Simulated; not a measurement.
# TbCu2, r2SCAN +U: a self-consistent calculation at fixed positions

Program: an electronic-structure code (development build), plane waves with its own PAW datasets. The cell is a known structure type with other elements put in, at an estimated volume. It was generated, and needn't be a real material.

## Input

Lengths are in Å, energies in eV and positions fractional. Keys for the starting density, mixing and convergence are left out.

```yaml
crystal:
  lattice:
    - [0.0, 3.49963821, 0.0]
    - [3.49963821, 0.0, 0.0]
    - [1.7498186, 1.7498186, -4.24214313]
  atoms:
    - { symbol: Tb, position: [0.0, 0.0, 0.0], spin: 6.0 }
    - { symbol: Cu, position: [0.333, 0.333, 0.334], spin: 1.0 }
    - { symbol: Cu, position: [0.667, 0.667, 0.666], spin: 1.0 }
kpoints:
  mp_grid: { grid: [6, 6, 4], shift: [0.0, 0.0, 0.5] }
magnetization:
  spin_polarized: true
scf:
  occupations: { method: gaussian, width: 0.0522 }
hamiltonian:
  pseudopotentials: { kind: paw }
  xc: r2scan
  hubbard:
    projectors: all-electron-ortho-atomic
    sites:
      - { species: Cu, l: d, u_eff: 3.12 }
      - { species: Tb, l: f, u_eff: 4.15 }
basis:
  ecutwfc: 500
```

## Result

- Free energy: -23218.7338 eV per cell, -7739.5779 eV per atom (its zero depends on the PAW datasets)
- Energy extrapolated to zero smearing: -23218.7332 eV per cell
- Valence electrons: 57
- k-points at the start of the run: 42
- Spin: collinear
- Total spin moment of the cell: about 6.4 μB

Electrons near each atom are the smooth valence density's integral over a sphere (radii in Å: Tb 1.40, Cu 1.40). The spheres may overlap, only waves up to 11 Å⁻¹ are summed, and the values aren't ionic charges. The spin moments are the program's own, from other spheres that don't overlap.

| Atom | Electrons | Spin moment, μB |
|---|---|---|
| Tb 1 | 16.66 | 6.12 |
| Cu 2 | 18.51 | 0.01 |
| Cu 3 | 18.51 | 0.01 |

Long-wave Fourier components of the smooth valence density, as the integral over the cell of the density times exp(-iG·r), in electrons:

| h k l | d, Å | Re | Im |
|---|---|---|---|
| 0 0 1 | 4.242 | -2.37 | 0.00 |
| 0 1 0 | 3.235 | -2.97 | 0.00 |
| 0 1 1 | 3.235 | -2.98 | 0.00 |
| 1 0 0 | 3.235 | -2.97 | 0.00 |
| 1 0 1 | 3.235 | -2.98 | 0.00 |
| 1 1 1 | 2.475 | 36.1 | 0.00 |
| 1 -1 0 | 2.475 | 36.1 | 0.00 |
| 0 1 -1 | 2.200 | 33.0 | 0.00 |
| 1 0 -1 | 2.200 | 33.0 | 0.00 |
| 0 1 2 | 2.200 | 33.0 | 0.00 |
| 1 0 2 | 2.200 | 33.0 | 0.00 |
| 1 1 0 | 2.138 | -3.67 | 0.00 |
| 1 1 2 | 2.138 | -3.67 | 0.00 |
| 1 -1 1 | 2.138 | -3.67 | 0.00 |

This state isn't known to be the ground state. An open f shell has many self-consistent states, and a run often ends in a higher one.
